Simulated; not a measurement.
# DyHoBi2H4, r2SCAN: a self-consistent calculation at fixed positions

Program: an electronic-structure code (development build), plane waves with its own PAW datasets. The cell is a known structure type with other elements put in, then strained and with its atoms displaced. It was generated, and needn't be a real material.

## Input

Lengths are in Å, energies in eV and positions fractional. Keys for the starting density, mixing and convergence are left out.

```yaml
crystal:
  lattice:
    - [3.818287, 0.013353, -0.109782]
    - [0.013353, 3.848628, 0.125604]
    - [-0.259234, 0.296596, 8.6716]
  atoms:
    - { symbol: Dy, position: [0.972393, 0.002009, 0.019229] }
    - { symbol: Ho, position: [0.061127, 0.99686, 0.498003] }
    - { symbol: Bi, position: [0.531859, 0.510478, 0.715244] }
    - { symbol: Bi, position: [0.527015, 0.508045, 0.276444] }
    - { symbol: H, position: [0.487943, 0.002764, 0.857639] }
    - { symbol: H, position: [0.985177, 0.512206, 0.844271] }
    - { symbol: H, position: [0.533389, 0.011157, 0.167927] }
    - { symbol: H, position: [0.008779, 0.526069, 0.170324] }
kpoints:
  mp_grid: { grid: [5, 5, 2], shift: [0.5, 0.0, 0.5] }
magnetization:
  spin_polarized: false
scf:
  occupations: { method: cold, width: 0.2528 }
hamiltonian:
  pseudopotentials: { kind: paw }
  xc: r2scan
basis:
  ecutwfc: 500
```

## Result

- Free energy: -46826.4833 eV per cell, -5853.3104 eV per atom (its zero depends on the PAW datasets)
- Energy extrapolated to zero smearing: -46826.3861 eV per cell
- Valence electrons: 75
- k-points at the start of the run: 25
- Spin: not polarised

Electrons near each atom are the smooth valence density's integral over a sphere (radii in Å: Dy 1.40, Ho 1.40, Bi 1.40, H 0.66). The spheres may overlap, only waves up to 11 Å⁻¹ are summed, and the values aren't ionic charges.

| Atom | Electrons |
|---|---|
| Dy 1 | 17.87 |
| Ho 2 | 18.95 |
| Bi 3 | 12.94 |
| Bi 4 | 13.02 |
| H 5 | 0.64 |
| H 6 | 0.64 |
| H 7 | 0.66 |
| H 8 | 0.66 |

Long-wave Fourier components of the smooth valence density, as its integral over the cell times exp(-iG·r), in electrons:

| h k l | d, Å | Re | Im |
|---|---|---|---|
| 0 0 1 | 8.646 | -4.30 | -2.74 |
| 0 0 2 | 4.323 | 10.4 | -4.22 |
| 0 1 0 | 3.842 | 10.5 | 1.42 |
| 1 0 0 | 3.813 | 9.37 | 0.48 |
| 0 1 1 | 3.602 | 2.52 | -2.45 |
| 1 0 -1 | 3.567 | 3.16 | 9.13 |
| 0 1 -1 | 3.427 | 2.61 | 1.17 |
| 1 0 1 | 3.415 | 3.17 | 5.60 |
| 0 1 2 | 2.973 | 40.4 | -2.68 |
| 1 0 -2 | 2.947 | 37.4 | -3.63 |
| 0 0 3 | 2.882 | 4.04 | -3.69 |
| 0 1 -2 | 2.781 | 38.0 | 1.12 |
| 1 0 2 | 2.780 | 37.4 | -7.25 |
| 1 1 0 | 2.720 | 34.4 | -5.67 |

This state isn't known to be the ground state.
